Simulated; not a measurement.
# Ru2O4, revPBE +U with spin-orbit coupling: a self-consistent calculation at fixed positions

Program: an electronic-structure code (development build), plane waves with its own PAW datasets. The cell is strained, with displaced atoms. It was generated, and needn't be a real material.

## Input

Lengths are in Å, energies in eV and positions fractional. Keys for the starting density, mixing and convergence are left out.

```yaml
crystal:
  lattice:
    - [4.475615, -0.098115, 0.043434]
    - [-0.098115, 4.391054, -0.009156]
    - [0.030039, -0.006333, 2.994519]
  atoms:
    - { symbol: Ru, position: [0.995647, 0.996853, 0.959045] }
    - { symbol: Ru, position: [0.470781, 0.518439, 0.439182] }
    - { symbol: O, position: [0.312673, 0.311131, 0.059729] }
    - { symbol: O, position: [0.199988, 0.776736, 0.54156] }
    - { symbol: O, position: [0.713681, 0.697118, 0.952065] }
    - { symbol: O, position: [0.786164, 0.153463, 0.515317] }
kpoints:
  mp_grid: { grid: [4, 4, 6], shift: [0.0, 0.5, 0.5] }
magnetization:
  noncollinear: true
  spin_orbit: true
scf:
  occupations: { method: fermi_dirac }
hamiltonian:
  pseudopotentials: { kind: paw_fr }
  xc: revpbe
  hubbard:
    projectors: all-electron-ortho-atomic
    sites: [{ species: Ru, l: d, u: 4.82, j: 0.48 }]
basis:
  ecutwfc: 420
```

## Result

- Free energy: -14029.6088 eV per cell, -2338.2681 eV per atom (its zero depends on the PAW datasets)
- Energy extrapolated to zero smearing: -14029.5516 eV per cell
- Valence electrons: 56
- k-points at the start of the run: 48
- Spin: spinor wavefunctions, with every site's spin moment under 0.01 μB

Electrons near each atom are the smooth valence density's integral over a sphere (radii in Å: Ru 1.40, O 0.95). The spheres may overlap, only waves up to 11 Å⁻¹ are summed, and the values aren't ionic charges.

| Atom | Electrons |
|---|---|
| Ru 1 | 16.60 |
| Ru 2 | 17.03 |
| O 3 | 6.05 |
| O 4 | 5.94 |
| O 5 | 5.88 |
| O 6 | 5.78 |

Eigenvalues of the Hubbard occupation matrices (spin and orbital together):

- Ru 1 4d: 0.37 0.37 0.41 0.41 0.70 0.70 0.84 0.84 0.92 0.92
- Ru 2 4d: 0.40 0.40 0.44 0.44 0.60 0.60 0.85 0.85 0.92 0.92

Long-wave Fourier components of the smooth valence density, as the integral over the cell of the density times exp(-iG·r), in electrons:

| h k l | d, Å | Re | Im |
|---|---|---|---|
| 1 0 0 | 4.472 | -0.16 | -1.44 |
| 0 1 0 | 4.388 | 0.32 | 2.61 |
| 1 -1 0 | 3.203 | 21.7 | 3.84 |
| 1 1 0 | 3.065 | 20.9 | 4.14 |
| 0 0 1 | 2.994 | 0.05 | 0.16 |
| 1 0 1 | 2.511 | 8.28 | 7.28 |
| 0 1 -1 | 2.477 | 12.2 | -6.43 |
| 0 1 1 | 2.469 | 6.74 | 4.40 |
| 1 0 -1 | 2.466 | 12.9 | -3.88 |
| 2 0 0 | 2.236 | 1.94 | 3.32 |
| 1 -1 1 | 2.206 | 13.2 | -5.17 |
| 0 2 0 | 2.194 | 3.82 | -3.09 |
| 1 -1 -1 | 2.170 | 10.8 | -1.18 |
| 1 1 1 | 2.154 | -9.60 | -0.86 |

A later search on this cell and these settings reached a state 61 meV per atom lower, so the state above isn't the ground state.
